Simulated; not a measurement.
# Sr2SbMnO6, r2SCAN +U: a self-consistent calculation at fixed positions

Program: an electronic-structure code (development build), plane waves with its own PAW datasets. The cell is a slab in vacuum. It was generated, and needn't be a real material.

## Input

Lengths are in Å, energies in eV and positions fractional. Keys for the starting density, mixing and convergence are left out.

```yaml
crystal:
  lattice:
    - [5.668168, 0.0, 0.0]
    - [-0.087247, -7.87231, 0.0]
    - [0.0, 0.0, 18.7163598]
  atoms:
    - { symbol: Sr, position: [0.161662, 0.863994, 0.53461497] }
    - { symbol: Sr, position: [0.158489, 0.390933, 0.53577227] }
    - { symbol: Sb, position: [0.64117, 0.633249, 0.53879259] }
    - { symbol: Mn, position: [0.636432, 0.122536, 0.53388239] }
    - { symbol: O, position: [0.403811, 0.623965, 0.46412826] }
    - { symbol: O, position: [0.376291, 0.137224, 0.45414814] }
    - { symbol: O, position: [0.896425, 0.122015, 0.46473959] }
    - { symbol: O, position: [0.660456, 0.86477, 0.54585186] }
    - { symbol: O, position: [0.899515, 0.629307, 0.47281023] }
    - { symbol: O, position: [0.678322, 0.398428, 0.541704] }
kpoints:
  mp_grid: { grid: [3, 3, 1], shift: [0.0, 0.0, 0.0] }
magnetization:
  spin_polarized: false
scf:
  occupations: { method: fermi_dirac }
  lower_state_search: "off"
hamiltonian:
  pseudopotentials: { kind: paw }
  xc: r2scan
  hubbard: { projectors: atomic, sites: [{ species: Mn, l: d, u_eff: 5.59 }] }
efield:
  axis: 3
  dipole_correction: true
  amplitude: -0.176
basis:
  ecutwfc: 500
```

## Result

- Free energy: -20913.0637 eV per cell, -2091.3064 eV per atom (its zero depends on the PAW datasets)
- Energy extrapolated to zero smearing: -20912.9621 eV per cell
- Valence electrons: 86
- k-points at the start of the run: 5
- Spin: not polarised

Electrons near each atom are the smooth valence density's integral over a sphere (radii in Å: Sr 1.40, Sb 1.40, Mn 1.40, O 0.95). The spheres may overlap, only waves up to 11 Å⁻¹ are summed, and the values aren't ionic charges.

| Atom | Electrons |
|---|---|
| Sr 1 | 7.97 |
| Sr 2 | 7.97 |
| Sb 3 | 14.24 |
| Mn 4 | 14.28 |
| O 5 | 5.59 |
| O 6 | 5.35 |
| O 7 | 5.39 |
| O 8 | 5.77 |
| O 9 | 5.63 |
| O 10 | 5.70 |

Eigenvalues of the Hubbard occupation matrices (for one spin):

- Mn 4 3d: 0.09 0.26 0.57 0.96 0.99

Long-wave Fourier components of the smooth valence density, as the integral over the cell of the density times exp(-iG·r), in electrons:

| h k l | d, Å | Re | Im |
|---|---|---|---|
| 0 0 1 | 18.716 | -82.5 | 8.45 |
| 0 0 2 | 9.358 | 72.6 | -15.5 |
| 0 1 0 | 7.872 | -1.11 | 2.15 |
| 0 1 1 | 7.256 | -0.33 | -2.87 |
| 0 1 -1 | 7.256 | 2.46 | -1.20 |
| 0 0 3 | 6.239 | -58.1 | 20.2 |
| 0 1 2 | 6.024 | 1.49 | 3.15 |
| 0 1 -2 | 6.024 | -3.41 | 0.30 |
| 1 0 0 | 5.668 | -13.6 | 16.5 |
| 1 0 1 | 5.425 | 7.94 | -19.1 |
| 1 0 -1 | 5.425 | 17.9 | -12.8 |
| 0 1 3 | 4.889 | -2.09 | -2.96 |
| 0 1 -3 | 4.889 | 3.80 | 0.30 |
| 1 0 2 | 4.848 | -1.65 | 20.1 |

This state isn't known to be the ground state. Spin polarisation was switched off, and a magnetic state may lie much lower.
